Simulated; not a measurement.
# H3LiEu, a composed functional: a self-consistent calculation at fixed positions

Program: an electronic-structure code (development build), plane waves with its own PAW datasets. The cell is strained, with displaced atoms. It was generated, and needn't be a real material.

## Input

Lengths are in Å, energies in eV and positions fractional. Keys for the starting density, mixing and convergence are left out.

```yaml
crystal:
  lattice:
    - [3.805131, -0.039884, -0.02195]
    - [-0.039884, 3.928019, -0.008811]
    - [-0.02195, -0.008811, 3.762475]
  atoms:
    - { symbol: H, position: [0.494239, 0.009369, 0.001009] }
    - { symbol: H, position: [0.002668, 0.499287, 0.987168] }
    - { symbol: H, position: [0.006881, 0.998616, 0.513842] }
    - { symbol: Li, position: [0.995849, 0.995029, 0.988495] }
    - { symbol: Eu, position: [0.506501, 0.504895, 0.496164] }
kpoints:
  mp_grid: { grid: [5, 5, 5], shift: [0.5, 0.0, 0.5] }
magnetization:
  spin_polarized: false
scf:
  occupations: { method: cold, width: 0.0107 }
  lower_state_search: "off"
hamiltonian:
  pseudopotentials: { kind: paw }
  xc: { exchange: { rpbe: 0.27, slater: 0.73 }, correlation: lyp }
basis:
  ecutwfc: 420
```

## Result

- Free energy: -8803.9865 eV per cell, -1760.7973 eV per atom (its zero depends on the PAW datasets)
- Energy extrapolated to zero smearing: -8803.9866 eV per cell
- Valence electrons: 23
- k-points at the start of the run: 63
- Spin: not polarised

Electrons near each atom are the smooth valence density's integral over a sphere (radii in Å: H 0.66, Li 1.40, Eu 1.40). The spheres may overlap, only waves up to 11 Å⁻¹ are summed, and the values aren't ionic charges.

| Atom | Electrons |
|---|---|
| H 1 | 0.61 |
| H 2 | 0.60 |
| H 3 | 0.61 |
| Li 4 | 3.09 |
| Eu 5 | 14.70 |

Long-wave Fourier components of the smooth valence density, as its integral over the cell times exp(-iG·r), in electrons:

| h k l | d, Å | Re | Im |
|---|---|---|---|
| 0 1 0 | 3.927 | -8.74 | 0.39 |
| 1 0 0 | 3.804 | -8.54 | 0.45 |
| 0 0 1 | 3.762 | -8.48 | 0.02 |
| 1 -1 0 | 2.761 | 10.1 | -0.19 |
| 0 1 -1 | 2.723 | 9.92 | -0.61 |
| 0 1 1 | 2.710 | 9.88 | 0.08 |
| 1 1 0 | 2.705 | 9.85 | -0.52 |
| 1 0 -1 | 2.691 | 9.78 | -0.78 |
| 1 0 1 | 2.660 | 9.68 | 0.14 |
| 1 -1 -1 | 2.232 | -7.00 | 0.10 |
| 1 -1 1 | 2.221 | -6.95 | 0.00 |
| 1 1 -1 | 2.208 | -6.85 | 0.66 |
| 1 1 1 | 2.184 | -6.76 | 0.57 |
| 0 2 0 | 1.964 | 8.53 | -0.30 |

This state isn't known to be the ground state.
